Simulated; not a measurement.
# Br2Cu6S6, PBEsol: a self-consistent calculation at fixed positions

Program: an electronic-structure code (development build), plane waves with its own PAW datasets. The cell is a slab in vacuum. It was generated, and needn't be a real material.

## Input

Lengths are in Å, energies in eV and positions fractional. Keys for the starting density, mixing and convergence are left out.

```yaml
crystal:
  lattice:
    - [6.438125, 0.0, 0.0]
    - [-0.372523, 6.368309, 0.0]
    - [0.0, 0.0, 21.69095675]
  atoms:
    - { symbol: Br, position: [0.196922, 0.156231, 0.42847025] }
    - { symbol: Br, position: [0.733806, 0.730527, 0.60236788] }
    - { symbol: Cu, position: [0.399221, 0.492253, 0.42982347], spin: 1.0 }
    - { symbol: Cu, position: [0.161144, 0.355977, 0.50465494], spin: 1.0 }
    - { symbol: Cu, position: [0.503542, 0.20406, 0.46391089], spin: 1.0 }
    - { symbol: Cu, position: [0.509929, 0.405513, 0.59150121], spin: -1.0 }
    - { symbol: Cu, position: [0.749732, 0.539745, 0.49566274], spin: -1.0 }
    - { symbol: Cu, position: [0.415939, 0.682541, 0.53622945], spin: -1.0 }
    - { symbol: S, position: [0.08824, 0.685591, 0.4610348] }
    - { symbol: S, position: [0.271492, 0.107814, 0.58076485] }
    - { symbol: S, position: [0.766543, 0.358793, 0.39186838] }
    - { symbol: S, position: [0.816307, 0.22748, 0.54782015] }
    - { symbol: S, position: [0.571306, 0.828981, 0.43514077] }
    - { symbol: S, position: [0.229078, 0.508666, 0.60813162] }
kpoints:
  mp_grid: { grid: [3, 3, 1], shift: [0.0, 0.0, 0.0] }
magnetization:
  spin_polarized: true
scf:
  occupations: { method: fermi_dirac, width: 0.0986 }
hamiltonian:
  pseudopotentials: { kind: paw }
  xc: pbesol
efield:
  axis: 3
  dipole_correction: true
basis:
  ecutwfc: 420
```

## Result

- Free energy: -50309.9095 eV per cell, -3593.5650 eV per atom (its zero depends on the PAW datasets)
- Energy extrapolated to zero smearing: -50309.6949 eV per cell
- Valence electrons: 164
- k-points at the start of the run: 5
- Spin: collinear, with every site's spin moment under 0.01 μB

Electrons near each atom are the smooth valence density's integral over a sphere (radii in Å: Br 1.40, Cu 1.40, S 1.32). The spheres may overlap, only waves up to 11 Å⁻¹ are summed, and the values aren't ionic charges.

| Atom | Electrons |
|---|---|
| Br 1 | 6.49 |
| Br 2 | 6.06 |
| Cu 3 | 18.84 |
| Cu 4 | 19.08 |
| Cu 5 | 18.99 |
| Cu 6 | 19.04 |
| Cu 7 | 18.60 |
| Cu 8 | 18.76 |
| S 9 | 5.11 |
| S 10 | 5.04 |
| S 11 | 5.00 |
| S 12 | 5.13 |
| S 13 | 5.11 |
| S 14 | 5.44 |

Long-wave Fourier components of the smooth valence density, as its integral over the cell times exp(-iG·r), in electrons:

| h k l | d, Å | Re | Im |
|---|---|---|---|
| 0 0 1 | 21.691 | -150 | 4.23 |
| 0 0 2 | 10.845 | 114 | -5.08 |
| 0 0 3 | 7.230 | -69.0 | 1.16 |
| 1 0 0 | 6.427 | -52.0 | -15.6 |
| 0 1 0 | 6.368 | -63.3 | -22.8 |
| 1 0 1 | 6.162 | 46.6 | 12.0 |
| 1 0 -1 | 6.162 | 47.1 | 17.5 |
| 0 1 1 | 6.110 | 53.8 | 16.5 |
| 0 1 -1 | 6.110 | 61.9 | 25.0 |
| 1 0 2 | 5.529 | -31.6 | -8.79 |
| 1 0 -2 | 5.529 | -34.0 | -15.7 |
| 0 1 2 | 5.492 | -36.6 | -8.70 |
| 0 1 -2 | 5.492 | -51.0 | -21.9 |
| 0 0 4 | 5.423 | 28.6 | 6.17 |

This state isn't known to be the ground state.
